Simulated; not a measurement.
# Sr2Re4, PBE: a self-consistent calculation at fixed positions

Program: an electronic-structure code (development build), plane waves with its own PAW datasets. The cell is a known structure type with other elements put in, at an estimated volume. It was generated, and needn't be a real material.

## Input

Lengths are in Å, energies in eV and positions fractional. Keys for the starting density, mixing and convergence are left out.

```yaml
crystal:
  lattice:
    - [0.0, 3.993633, 3.993633]
    - [3.993633, 0.0, 3.993633]
    - [3.993633, 3.993633, 0.0]
  atoms:
    - { symbol: Sr, position: [0.0, 0.0, 0.0] }
    - { symbol: Sr, position: [0.25, 0.25, 0.25] }
    - { symbol: Re, position: [0.625, 0.625, 0.625] }
    - { symbol: Re, position: [0.125, 0.625, 0.625] }
    - { symbol: Re, position: [0.625, 0.625, 0.125] }
    - { symbol: Re, position: [0.625, 0.125, 0.625] }
kpoints:
  mp_grid: { grid: [4, 4, 4], shift: [0.0, 0.0, 0.0] }
magnetization:
  spin_polarized: false
scf:
  occupations: { method: fermi_dirac }
  lower_state_search: "off"
hamiltonian:
  pseudopotentials: { kind: paw }
  xc: pbe
basis:
  ecutwfc: 420
```

## Result

- Free energy: -50557.0279 eV per cell, -8426.1713 eV per atom (its zero depends on the PAW datasets)
- Energy extrapolated to zero smearing: -50556.9138 eV per cell
- Valence electrons: 80
- k-points at the start of the run: 8
- Spin: not polarised

Electrons near each atom are the smooth valence density's integral over a sphere (radii in Å: Sr 1.40, Re 1.40). The spheres may overlap, only waves up to 11 Å⁻¹ are summed, and the values aren't ionic charges.

| Atom | Electrons |
|---|---|
| Sr 1 | 8.23 |
| Sr 2 | 8.23 |
| Re 3 | 13.48 |
| Re 4 | 13.48 |
| Re 5 | 13.48 |
| Re 6 | 13.48 |

Long-wave Fourier components of the smooth valence density, as its integral over the cell times exp(-iG·r), in electrons:

| h k l | d, Å | Re | Im |
|---|---|---|---|
| 0 0 1 | 4.612 | -9.26 | 9.26 |
| 0 1 0 | 4.612 | -9.26 | 9.26 |
| 1 0 0 | 4.612 | -9.26 | 9.26 |
| 1 1 1 | 4.612 | -9.26 | -9.26 |
| 0 1 -1 | 2.824 | 8.57 | 0.00 |
| 1 0 -1 | 2.824 | 8.57 | 0.00 |
| 1 1 2 | 2.824 | 8.57 | 0.00 |
| 1 -1 0 | 2.824 | 8.57 | 0.00 |
| 1 2 1 | 2.824 | 8.57 | 0.00 |
| 2 1 1 | 2.824 | 8.57 | 0.00 |
| 0 1 2 | 2.408 | 12.1 | 12.1 |
| 0 2 1 | 2.408 | 12.1 | 12.1 |
| 1 0 2 | 2.408 | 12.1 | 12.1 |
| 1 1 -1 | 2.408 | 12.1 | -12.1 |

This state isn't known to be the ground state.
